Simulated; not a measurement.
# La2S2F2, r2SCAN50: a self-consistent calculation at fixed positions

Program: an electronic-structure code (development build), plane waves with its own PAW datasets. The cell matches entry 1521890 of the Crystallography Open Database, at 1.033 times its volume per atom.

## Input

Lengths are in Å, energies in eV and positions fractional. Keys for the starting density, mixing and convergence are left out.

```yaml
crystal:
  lattice:
    - [4.087522, 0.0, 0.0]
    - [0.0, 4.087522, 0.0]
    - [0.0, 0.0, 7.079829]
  atoms:
    - { symbol: La, position: [0.25, 0.25, 0.23005] }
    - { symbol: La, position: [0.75, 0.75, 0.76995] }
    - { symbol: S, position: [0.25, 0.25, 0.6504] }
    - { symbol: S, position: [0.75, 0.75, 0.3496] }
    - { symbol: F, position: [0.75, 0.25, 0.0] }
    - { symbol: F, position: [0.25, 0.75, 0.0] }
kpoints:
  mp_grid: { grid: [3, 3, 2], shift: [0, 0, 0] }
magnetization:
  spin_polarized: false
scf:
  occupations: { method: fermi_dirac }
hamiltonian:
  pseudopotentials: { kind: paw }
  xc: r2scan50
basis:
  ecutwfc: 500
```

## Result

The hybrid ran on the mesh above. Its free energy and density were then corrected to a 5×5×3 mesh, by adding the change that an r2SCAN run showed between the two meshes.

- Free energy: -15973.4760 eV per cell, -2662.2460 eV per atom (its zero depends on the PAW datasets)
- Valence electrons: 48
- k-points at the start of the run: 6
- Spin: not polarised

Electrons near each atom are the smooth valence density's integral over a sphere (radii in Å: La 1.40, S 1.32, F 0.96). The spheres may overlap, only waves up to 11 Å⁻¹ are summed, and the values aren't ionic charges.

| Atom | Electrons |
|---|---|
| La 1 | 7.96 |
| La 2 | 7.96 |
| S 3 | 5.45 |
| S 4 | 5.45 |
| F 5 | 6.79 |
| F 6 | 6.79 |

Long-wave Fourier components of the smooth valence density, as its integral over the cell times exp(-iG·r), in electrons:

| h k l | d, Å | Re | Im |
|---|---|---|---|
| 0 0 1 | 7.080 | 9.40 | 0.00 |
| 0 1 1 | 3.540 | -4.27 | 0.00 |
| 0 1 -1 | 3.540 | 4.27 | 0.00 |
| 1 0 1 | 3.540 | -4.27 | 0.00 |
| 1 0 -1 | 3.540 | 4.27 | 0.00 |
| 1 1 0 | 2.890 | -1.57 | 0.00 |
| 1 -1 0 | 2.890 | 1.57 | 0.00 |
| 0 1 2 | 2.676 | -5.63 | 0.00 |
| 0 1 -2 | 2.676 | 5.63 | 0.00 |
| 1 0 2 | 2.676 | -5.63 | 0.00 |
| 1 0 -2 | 2.676 | 5.63 | 0.00 |
| 1 1 1 | 2.676 | 12.1 | 0.00 |
| 1 1 -1 | 2.676 | 12.1 | 0.00 |
| 1 -1 1 | 2.676 | -12.1 | 0.00 |

This state isn't known to be the ground state.
